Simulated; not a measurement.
# WOCl4, r2SCAN: a self-consistent calculation at fixed positions

Program: an electronic-structure code (development build), plane waves with its own PAW datasets. The cell matches entry 1537407 of the Crystallography Open Database, at 1.040 times its volume per atom.

## Input

Lengths are in Å, energies in eV and positions fractional. Keys for the starting density, mixing and convergence are left out.

```yaml
crystal:
  lattice:
    - [0.0, 0.0, 4.047341]
    - [4.295551, -4.295551, 2.023671]
    - [4.295551, 4.295551, -2.023671]
  atoms:
    - { symbol: W, position: [0.0, 0.0, 0.0] }
    - { symbol: O, position: [0.545, 0.0, 0.0] }
    - { symbol: Cl, position: [0.3373, 0.8085, 0.3253] }
    - { symbol: Cl, position: [0.1458, 0.6747, 0.8085] }
    - { symbol: Cl, position: [0.8205, 0.1915, 0.6747] }
    - { symbol: Cl, position: [0.012, 0.3253, 0.1915] }
kpoints:
  mp_grid: { grid: [5, 3, 3], shift: [0.5, 0.5, 0.5] }
magnetization:
  spin_polarized: false
scf:
  occupations: { method: fermi_dirac, width: 0.1442 }
  lower_state_search: "off"
hamiltonian:
  pseudopotentials: { kind: paw }
  xc: r2scan
basis:
  ecutwfc: 500
```

## Result

- Free energy: -15305.4077 eV per cell, -2550.9013 eV per atom (its zero depends on the PAW datasets)
- Energy extrapolated to zero smearing: -15305.4066 eV per cell
- Valence electrons: 48
- k-points at the start of the run: 23
- Spin: not polarised

Electrons near each atom are the smooth valence density's integral over a sphere (radii in Å: W 1.40, O 0.95, Cl 1.28). The spheres may overlap, only waves up to 11 Å⁻¹ are summed, and the values aren't ionic charges.

| Atom | Electrons |
|---|---|
| W 1 | 12.59 |
| O 2 | 5.69 |
| Cl 3 | 6.22 |
| Cl 4 | 6.22 |
| Cl 5 | 6.22 |
| Cl 6 | 6.22 |

Long-wave Fourier components of the smooth valence density, as its integral over the cell times exp(-iG·r), in electrons:

| h k l | d, Å | Re | Im |
|---|---|---|---|
| 0 0 1 | 6.075 | 15.9 | 0.00 |
| 0 1 0 | 6.075 | 15.9 | 0.00 |
| 0 1 -1 | 4.296 | 11.4 | 0.00 |
| 0 1 1 | 4.296 | 11.4 | 0.00 |
| 1 0 0 | 3.661 | 10.5 | -2.18 |
| 1 0 -1 | 3.661 | 10.5 | -2.18 |
| 1 1 0 | 3.661 | 10.5 | -2.18 |
| 1 1 -1 | 3.661 | 10.5 | -2.18 |
| 0 0 2 | 3.037 | 2.15 | 0.00 |
| 0 2 0 | 3.037 | 2.15 | 0.00 |
| 1 0 1 | 2.787 | 1.55 | 1.73 |
| 1 0 -2 | 2.787 | -6.84 | 6.23 |
| 1 1 1 | 2.787 | -6.84 | 6.23 |
| 1 1 -2 | 2.787 | 1.55 | 1.73 |

This state isn't known to be the ground state.
